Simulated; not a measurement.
# H4PtNa2, r2SCAN: a self-consistent calculation at fixed positions

Program: an electronic-structure code (development build), plane waves with its own PAW datasets. The cell is strained, with displaced atoms. It was generated, and needn't be a real material.

## Input

Lengths are in Å, energies in eV and positions fractional. Keys for the starting density, mixing and convergence are left out.

```yaml
crystal:
  lattice:
    - [-2.560235, 2.61655, 3.352704]
    - [2.613458, -2.593272, 3.375912]
    - [2.626254, 2.659292, -3.334663]
  atoms:
    - { symbol: H, position: [0.193991, 0.213228, 0.41351] }
    - { symbol: H, position: [0.256776, 0.793895, 0.018813] }
    - { symbol: H, position: [0.801917, 0.799891, 0.599877] }
    - { symbol: H, position: [0.753593, 0.177652, 0.970818] }
    - { symbol: Pt, position: [0.998759, 0.016147, 0.997985] }
    - { symbol: Na, position: [0.768782, 0.265027, 0.493992] }
    - { symbol: Na, position: [0.264875, 0.74553, 0.512011] }
kpoints:
  mp_grid: { grid: [4, 4, 5], shift: [0.5, 0.5, 0.5] }
magnetization:
  spin_polarized: false
scf:
  occupations: { method: cold, width: 0.0173 }
  lower_state_search: "off"
hamiltonian:
  pseudopotentials: { kind: paw }
  xc: r2scan
basis:
  ecutwfc: 500
```

## Result

- Free energy: -15580.3894 eV per cell, -2225.7699 eV per atom (its zero depends on the PAW datasets)
- Energy extrapolated to zero smearing: -15580.3894 eV per cell
- Valence electrons: 40
- k-points at the start of the run: 40
- Spin: not polarised

Electrons near each atom are the smooth valence density's integral over a sphere (radii in Å: H 0.66, Pt 1.40, Na 1.40). The spheres may overlap, only waves up to 11 Å⁻¹ are summed, and the values aren't ionic charges.

| Atom | Electrons |
|---|---|
| H 1 | 0.77 |
| H 2 | 0.67 |
| H 3 | 0.82 |
| H 4 | 0.81 |
| Pt 5 | 17.64 |
| Na 6 | 8.26 |
| Na 7 | 8.26 |

Long-wave Fourier components of the smooth valence density, as the integral over the cell of the density times exp(-iG·r), in electrons:

| h k l | d, Å | Re | Im |
|---|---|---|---|
| 0 1 0 | 4.165 | 13.9 | -1.32 |
| 1 0 0 | 4.164 | 14.5 | 0.08 |
| 0 1 -1 | 4.138 | 16.3 | -1.54 |
| 1 0 -1 | 4.102 | 13.3 | 0.03 |
| 0 0 1 | 3.764 | -1.21 | 0.55 |
| 1 -1 0 | 3.671 | -1.50 | 2.77 |
| 1 1 -1 | 3.364 | 1.30 | 0.41 |
| 1 -1 1 | 2.637 | 19.6 | 0.15 |
| 1 -1 -1 | 2.619 | 19.7 | 0.30 |
| 1 1 0 | 2.528 | 21.2 | -2.44 |
| 1 1 -2 | 2.489 | 20.8 | -2.32 |
| 0 2 -1 | 2.488 | 20.8 | -2.66 |
| 2 0 -1 | 2.472 | 20.7 | -2.07 |
| 1 0 1 | 2.253 | 7.13 | 0.17 |

This state isn't known to be the ground state.
